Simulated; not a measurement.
# S2KCr, PBE: a self-consistent calculation at fixed positions

Program: an electronic-structure code (development build), plane waves with its own PAW datasets. The cell matches entry 1538538 of the Crystallography Open Database, at 0.973 times its volume per atom.

## Input

Lengths are in Å, energies in eV and positions fractional. Keys for the starting density, mixing and convergence are left out.

```yaml
crystal:
  lattice:
    - [3.585406, 0.0, 0.0]
    - [-1.792703, 3.105053, 0.0]
    - [0.0, -2.070032, 6.989788]
  atoms:
    - { symbol: S, position: [0.276, 0.552, 0.828] }
    - { symbol: S, position: [0.724, 0.448, 0.172] }
    - { symbol: K, position: [0.5, 1.0, 0.5] }
    - { symbol: Cr, position: [0.0, 0.0, 0.0] }
kpoints:
  mp_grid: { grid: [6, 6, 3], shift: [0.0, 0.5, 0.0] }
magnetization:
  spin_polarized: false
scf:
  occupations: { method: fermi_dirac }
  lower_state_search: "off"
hamiltonian:
  pseudopotentials: { kind: paw }
  xc: pbe
basis:
  ecutwfc: 420
```

## Result

- Free energy: -6722.1957 eV per cell, -1680.5489 eV per atom (its zero depends on the PAW datasets)
- Energy extrapolated to zero smearing: -6722.0953 eV per cell
- Valence electrons: 35
- k-points at the start of the run: 33
- Spin: not polarised

Electrons near each atom are the smooth valence density's integral over a sphere (radii in Å: S 1.32, K 1.40, Cr 1.40). The spheres may overlap, only waves up to 11 Å⁻¹ are summed, and the values aren't ionic charges.

| Atom | Electrons |
|---|---|
| S 1 | 5.44 |
| S 2 | 5.44 |
| K 3 | 7.90 |
| Cr 4 | 13.51 |

Long-wave Fourier components of the smooth valence density, as its integral over the cell times exp(-iG·r), in electrons:

| h k l | d, Å | Re | Im |
|---|---|---|---|
| 0 0 1 | 6.990 | 9.92 | 0.00 |
| 0 0 2 | 3.495 | 12.0 | 0.00 |
| 0 1 -1 | 3.072 | 3.46 | 0.00 |
| 1 0 0 | 3.072 | 3.46 | 0.00 |
| 1 -1 0 | 3.072 | 3.46 | 0.00 |
| 0 1 0 | 2.977 | 9.36 | 0.00 |
| 1 0 -1 | 2.977 | 9.36 | 0.00 |
| 1 -1 1 | 2.977 | 9.36 | 0.00 |
| 0 1 -2 | 2.672 | 16.5 | 0.00 |
| 1 0 1 | 2.672 | 16.5 | 0.00 |
| 1 -1 -1 | 2.672 | 16.5 | 0.00 |
| 0 1 1 | 2.495 | 1.43 | 0.00 |
| 1 0 -2 | 2.495 | 1.43 | 0.00 |
| 1 -1 2 | 2.495 | 1.43 | 0.00 |

This state isn't known to be the ground state.
